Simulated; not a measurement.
# Ag2As4, a composed functional: a self-consistent calculation at fixed positions

Program: an electronic-structure code (development build), plane waves with its own PAW datasets. The cell is a known structure type with other elements put in, at an estimated volume, with no exact symmetry. It was generated, and needn't be a real material.

## Input

Lengths are in Å, energies in eV and positions fractional. Keys for the starting density, mixing and convergence are left out.

```yaml
crystal:
  lattice:
    - [-0.039641, 3.98908628, -0.03904794]
    - [4.02397479, -0.039641, 0.03763179]
    - [1.92702533, 2.04231496, -6.90617845]
  atoms:
    - { symbol: Ag, position: [0.99705, 0.017194, 0.986389] }
    - { symbol: Ag, position: [0.787114, 0.242766, 0.448149] }
    - { symbol: As, position: [0.41686, 0.385709, 0.192992] }
    - { symbol: As, position: [0.209458, 0.591483, 0.652325] }
    - { symbol: As, position: [0.341006, 0.870895, 0.300288] }
    - { symbol: As, position: [0.520304, 0.614709, 0.858075] }
kpoints:
  mp_grid: { grid: [5, 5, 3], shift: [0.0, 0.5, 0.5] }
magnetization:
  spin_polarized: false
scf:
  occupations: { method: cold, width: 0.1365 }
  lower_state_search: "off"
hamiltonian:
  pseudopotentials: { kind: paw }
  xc: { exchange: rpbe, correlation: lyp }
basis:
  ecutwfc: 420
```

## Result

- Free energy: -34631.5160 eV per cell, -5771.9193 eV per atom (its zero depends on the PAW datasets)
- Energy extrapolated to zero smearing: -34631.5179 eV per cell
- Valence electrons: 98
- k-points at the start of the run: 38
- Spin: not polarised

Electrons near each atom are the smooth valence density's integral over a sphere (radii in Å: Ag 1.40, As 1.40). The spheres may overlap, only waves up to 11 Å⁻¹ are summed, and the values aren't ionic charges.

| Atom | Electrons |
|---|---|
| Ag 1 | 18.05 |
| Ag 2 | 18.09 |
| As 3 | 14.88 |
| As 4 | 14.19 |
| As 5 | 14.78 |
| As 6 | 14.30 |

Long-wave Fourier components of the smooth valence density, as its integral over the cell times exp(-iG·r), in electrons:

| h k l | d, Å | Re | Im |
|---|---|---|---|
| 0 0 1 | 6.904 | 2.11 | -8.02 |
| 0 1 0 | 3.882 | -3.82 | -1.58 |
| 1 0 1 | 3.851 | -1.10 | 4.03 |
| 0 1 1 | 3.843 | -6.20 | -4.79 |
| 1 0 0 | 3.812 | -6.69 | -10.6 |
| 0 0 2 | 3.452 | 1.59 | 10.4 |
| 0 1 -1 | 3.057 | 20.4 | 18.6 |
| 1 0 2 | 3.043 | 10.8 | 18.0 |
| 0 1 2 | 3.002 | 15.3 | -3.34 |
| 1 0 -1 | 2.986 | 2.54 | -11.9 |
| 1 -1 0 | 2.860 | 1.27 | 13.1 |
| 1 1 1 | 2.805 | 0.55 | -3.04 |
| 1 -1 1 | 2.668 | 25.1 | 3.08 |
| 1 -1 -1 | 2.618 | 47.5 | -6.95 |

This state isn't known to be the ground state.
